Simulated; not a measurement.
# PrCuGa3, PBE: a self-consistent calculation at fixed positions

Program: an electronic-structure code (development build), plane waves with its own PAW datasets. The cell is a known structure type with other elements put in, then strained and with its atoms displaced. It was generated, and needn't be a real material.

## Input

Lengths are in Å, energies in eV and positions fractional. Keys for the starting density, mixing and convergence are left out.

```yaml
crystal:
  lattice:
    - [0.000398, 4.378138, 0.00448]
    - [4.372521, 0.000398, 0.005539]
    - [2.179704, 2.183805, -5.309649]
  atoms:
    - { symbol: Pr, position: [0.150218, 0.145797, 0.730323] }
    - { symbol: Cu, position: [0.483, 0.530767, 0.935646] }
    - { symbol: Ga, position: [0.910951, 0.404297, 0.198707] }
    - { symbol: Ga, position: [0.401004, 0.893152, 0.232185] }
    - { symbol: Ga, position: [0.731937, 0.772901, 0.514741] }
kpoints:
  mp_grid: { grid: [5, 5, 4], shift: [0.5, 0.5, 0.0] }
magnetization:
  spin_polarized: false
scf:
  occupations: { method: fermi_dirac }
  lower_state_search: "off"
hamiltonian:
  pseudopotentials: { kind: paw }
  xc: pbe
basis:
  ecutwfc: 420
```

## Result

- Free energy: -24910.2990 eV per cell, -4982.0598 eV per atom (its zero depends on the PAW datasets)
- Energy extrapolated to zero smearing: -24910.0495 eV per cell
- Valence electrons: 71
- k-points at the start of the run: 51
- Spin: not polarised

Electrons near each atom are the smooth valence density's integral over a sphere (radii in Å: Pr 1.40, Cu 1.40, Ga 1.40). The spheres may overlap, only waves up to 11 Å⁻¹ are summed, and the values aren't ionic charges.

| Atom | Electrons |
|---|---|
| Pr 1 | 10.34 |
| Cu 2 | 18.69 |
| Ga 3 | 12.01 |
| Ga 4 | 12.01 |
| Ga 5 | 12.22 |

Long-wave Fourier components of the smooth valence density, as its integral over the cell times exp(-iG·r), in electrons:

| h k l | d, Å | Re | Im |
|---|---|---|---|
| 0 0 1 | 5.315 | 8.30 | -4.65 |
| 1 0 0 | 4.051 | -12.4 | 1.75 |
| 0 1 0 | 4.047 | -10.1 | 7.86 |
| 1 0 1 | 4.045 | -7.18 | -12.0 |
| 0 1 1 | 4.040 | -13.8 | -9.19 |
| 1 1 1 | 3.094 | 10.5 | 4.88 |
| 1 -1 0 | 3.094 | 10.3 | 7.42 |
| 1 0 -1 | 2.757 | -13.7 | -5.89 |
| 0 1 -1 | 2.756 | -18.4 | -4.24 |
| 1 0 2 | 2.751 | -8.97 | -0.93 |
| 0 1 2 | 2.749 | -15.0 | 4.58 |
| 1 1 0 | 2.678 | -1.85 | -21.3 |
| 1 -1 1 | 2.674 | -1.25 | 28.8 |
| 1 -1 -1 | 2.673 | 0.59 | -25.2 |

This state isn't known to be the ground state.
